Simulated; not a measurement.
# As2Mn2K2, PBE: a self-consistent calculation at fixed positions

Program: an electronic-structure code (development build), plane waves with its own PAW datasets. The cell is a known structure type with other elements put in, then strained and with its atoms displaced. It was generated, and needn't be a real material.

## Input

Lengths are in Å, energies in eV and positions fractional. Keys for the starting density, mixing and convergence are left out.

```yaml
crystal:
  lattice:
    - [4.358701, -0.004152, 0.032184]
    - [-0.004152, 4.359969, 0.052669]
    - [0.058985, 0.096528, 7.659611]
  atoms:
    - { symbol: As, position: [0.001312, 0.488039, 0.200468] }
    - { symbol: As, position: [0.522488, 0.984914, 0.827409] }
    - { symbol: Mn, position: [0.981444, 0.993461, 0.008672] }
    - { symbol: Mn, position: [0.492091, 0.482905, 0.012928] }
    - { symbol: K, position: [0.021481, 0.505143, 0.661484] }
    - { symbol: K, position: [0.519513, 0.018147, 0.380772] }
kpoints:
  mp_grid: { grid: [4, 4, 3], shift: [0.0, 0.0, 0.5] }
magnetization:
  spin_polarized: false
scf:
  occupations: { method: fermi_dirac, width: 0.0114 }
  lower_state_search: "off"
hamiltonian:
  pseudopotentials: { kind: paw }
  xc: pbe
basis:
  ecutwfc: 420
```

## Result

- Free energy: -20584.8592 eV per cell, -3430.8099 eV per atom (its zero depends on the PAW datasets)
- Energy extrapolated to zero smearing: -20584.8560 eV per cell
- Valence electrons: 78
- k-points at the start of the run: 26
- Spin: not polarised

Electrons near each atom are the smooth valence density's integral over a sphere (radii in Å: As 1.40, Mn 1.40, K 1.40). The spheres may overlap, only waves up to 11 Å⁻¹ are summed, and the values aren't ionic charges.

| Atom | Electrons |
|---|---|
| As 1 | 14.06 |
| As 2 | 14.11 |
| Mn 3 | 14.25 |
| Mn 4 | 14.24 |
| K 5 | 7.88 |
| K 6 | 7.87 |

Long-wave Fourier components of the smooth valence density, as its integral over the cell times exp(-iG·r), in electrons:

| h k l | d, Å | Re | Im |
|---|---|---|---|
| 0 0 1 | 7.657 | 29.0 | -1.53 |
| 0 1 0 | 4.359 | 0.01 | -1.13 |
| 1 0 0 | 4.358 | 0.04 | 2.39 |
| 0 1 1 | 3.829 | -1.79 | 12.1 |
| 0 0 2 | 3.829 | 4.91 | 0.29 |
| 1 0 1 | 3.813 | -0.93 | -10.2 |
| 1 0 -1 | 3.763 | -0.33 | 13.0 |
| 0 1 -1 | 3.749 | 3.21 | -12.3 |
| 1 -1 0 | 3.085 | -9.51 | 4.05 |
| 1 1 0 | 3.079 | -9.79 | 5.19 |
| 0 1 2 | 2.913 | 4.46 | 22.8 |
| 1 0 2 | 2.898 | -7.29 | -22.0 |
| 1 1 1 | 2.885 | 17.8 | 0.37 |
| 1 -1 -1 | 2.869 | 20.5 | 2.51 |

This state isn't known to be the ground state.
